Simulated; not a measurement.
# Cu2Mo2O8, r2SCAN: a self-consistent calculation at fixed positions

Program: an electronic-structure code (development build), plane waves with its own PAW datasets. The cell is a known structure type with other elements put in, at an estimated volume. It was generated, and needn't be a real material.

## Input

Lengths are in Å, energies in eV and positions fractional. Keys for the starting density, mixing and convergence are left out.

```yaml
crystal:
  lattice:
    - [4.79685971, 0.0, 0.0]
    - [0.0, 5.58470381, 0.0]
    - [-0.12656263, 0.0, 4.8332429]
  atoms:
    - { symbol: Cu, position: [0.5, 0.6979, 0.25] }
    - { symbol: Cu, position: [0.5, 0.3021, 0.75] }
    - { symbol: Mo, position: [0.0, 0.1784, 0.25] }
    - { symbol: Mo, position: [0.0, 0.8216, 0.75] }
    - { symbol: O, position: [0.203, 0.096, 0.952] }
    - { symbol: O, position: [0.797, 0.096, 0.548] }
    - { symbol: O, position: [0.797, 0.904, 0.048] }
    - { symbol: O, position: [0.203, 0.904, 0.452] }
    - { symbol: O, position: [0.241, 0.371, 0.382] }
    - { symbol: O, position: [0.759, 0.371, 0.118] }
    - { symbol: O, position: [0.759, 0.629, 0.618] }
    - { symbol: O, position: [0.241, 0.629, 0.882] }
kpoints:
  mp_grid: { grid: [4, 3, 4], shift: [0.0, 0.0, 0.0] }
magnetization:
  spin_polarized: false
scf:
  occupations: { method: fermi_dirac }
  lower_state_search: "off"
hamiltonian:
  pseudopotentials: { kind: paw }
  xc: r2scan
basis:
  ecutwfc: 500
```

## Result

- Free energy: -27742.3762 eV per cell, -2311.8647 eV per atom (its zero depends on the PAW datasets)
- Energy extrapolated to zero smearing: -27742.2538 eV per cell
- Valence electrons: 114
- k-points at the start of the run: 20
- Spin: not polarised

Electrons near each atom are the smooth valence density's integral over a sphere (radii in Å: Cu 1.40, Mo 1.40, O 0.95). The spheres may overlap, only waves up to 11 Å⁻¹ are summed, and the values aren't ionic charges.

| Atom | Electrons |
|---|---|
| Cu 1 | 18.23 |
| Cu 2 | 18.23 |
| Mo 3 | 15.00 |
| Mo 4 | 15.00 |
| O 5 | 5.86 |
| O 6 | 5.86 |
| O 7 | 5.86 |
| O 8 | 5.86 |
| O 9 | 5.83 |
| O 10 | 5.83 |
| O 11 | 5.83 |
| O 12 | 5.83 |

Long-wave Fourier components of the smooth valence density, as the integral over the cell of the density times exp(-iG·r), in electrons:

| h k l | d, Å | Re | Im |
|---|---|---|---|
| 0 1 0 | 5.585 | 1.71 | 0.00 |
| 1 0 0 | 4.795 | -4.98 | 0.00 |
| 0 1 1 | 3.655 | 7.12 | 0.00 |
| 0 1 -1 | 3.655 | -7.12 | 0.00 |
| 1 1 0 | 3.638 | 21.5 | 0.00 |
| 1 -1 0 | 3.638 | 21.5 | 0.00 |
| 1 1 -1 | 2.935 | 40.1 | 0.00 |
| 1 -1 -1 | 2.935 | -40.1 | 0.00 |
| 1 1 1 | 2.879 | -39.1 | 0.00 |
| 1 -1 1 | 2.879 | 39.1 | 0.00 |
| 0 2 0 | 2.792 | -25.7 | 0.00 |
| 0 2 1 | 2.418 | -10.6 | 0.00 |
| 0 2 -1 | 2.418 | 10.6 | 0.00 |
| 0 0 2 | 2.417 | -23.8 | 0.00 |

This state isn't known to be the ground state.
